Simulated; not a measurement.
# Br4Cu2Mg2, PBE: a self-consistent calculation at fixed positions

Program: an electronic-structure code (development build), plane waves with its own PAW datasets. The cell is a known structure type with other elements put in, at an estimated volume. It was generated, and needn't be a real material.

## Input

Lengths are in Å, energies in eV and positions fractional. Keys for the starting density, mixing and convergence are left out.

```yaml
crystal:
  lattice:
    - [4.775097, 0.0, 0.0]
    - [2.387549, -5.513756, 0.0]
    - [0.0, 0.0, -8.479222]
  atoms:
    - { symbol: Br, position: [0.35577, 0.28846, 0.9444] }
    - { symbol: Br, position: [0.64423, 0.71154, 0.4444] }
    - { symbol: Br, position: [0.64423, 0.71154, 0.0556] }
    - { symbol: Br, position: [0.35577, 0.28846, 0.5556] }
    - { symbol: Cu, position: [0.78008, 0.43984, 0.75] }
    - { symbol: Cu, position: [0.21992, 0.56016, 0.25] }
    - { symbol: Mg, position: [0.0651, 0.8698, 0.75] }
    - { symbol: Mg, position: [0.9349, 0.1302, 0.25] }
kpoints:
  mp_grid: { grid: [4, 3, 2], shift: [0.5, 0.5, 0.5] }
magnetization:
  spin_polarized: false
scf:
  occupations: { method: gaussian, width: 0.0538 }
  lower_state_search: "off"
hamiltonian:
  pseudopotentials: { kind: paw }
  xc: pbe
basis:
  ecutwfc: 420
```

## Result

- Free energy: -28230.1193 eV per cell, -3528.7649 eV per atom (its zero depends on the PAW datasets)
- Energy extrapolated to zero smearing: -28230.1151 eV per cell
- Valence electrons: 86
- k-points at the start of the run: 6
- Spin: not polarised

Electrons near each atom are the smooth valence density's integral over a sphere (radii in Å: Br 1.40, Cu 1.40, Mg 1.40). The spheres may overlap, only waves up to 11 Å⁻¹ are summed, and the values aren't ionic charges.

| Atom | Electrons |
|---|---|
| Br 1 | 5.98 |
| Br 2 | 5.98 |
| Br 3 | 5.98 |
| Br 4 | 5.98 |
| Cu 5 | 17.94 |
| Cu 6 | 17.94 |
| Mg 7 | 8.50 |
| Mg 8 | 8.50 |

Long-wave Fourier components of the smooth valence density, as its integral over the cell times exp(-iG·r), in electrons:

| h k l | d, Å | Re | Im |
|---|---|---|---|
| 0 1 0 | 5.514 | -25.7 | 0.00 |
| 0 1 1 | 4.622 | 6.98 | 0.00 |
| 0 1 -1 | 4.622 | -6.98 | 0.00 |
| 1 0 0 | 4.382 | 9.38 | 0.00 |
| 1 1 0 | 4.382 | 9.38 | 0.00 |
| 0 0 2 | 4.240 | -34.7 | 0.00 |
| 1 0 1 | 3.893 | -20.8 | 0.00 |
| 1 0 -1 | 3.893 | 20.8 | 0.00 |
| 1 1 1 | 3.893 | 20.8 | 0.00 |
| 1 1 -1 | 3.893 | -20.8 | 0.00 |
| 0 1 2 | 3.361 | 15.7 | 0.00 |
| 0 1 -2 | 3.361 | 15.7 | 0.00 |
| 1 0 2 | 3.047 | -24.1 | 0.00 |
| 1 0 -2 | 3.047 | -24.1 | 0.00 |

This state isn't known to be the ground state.
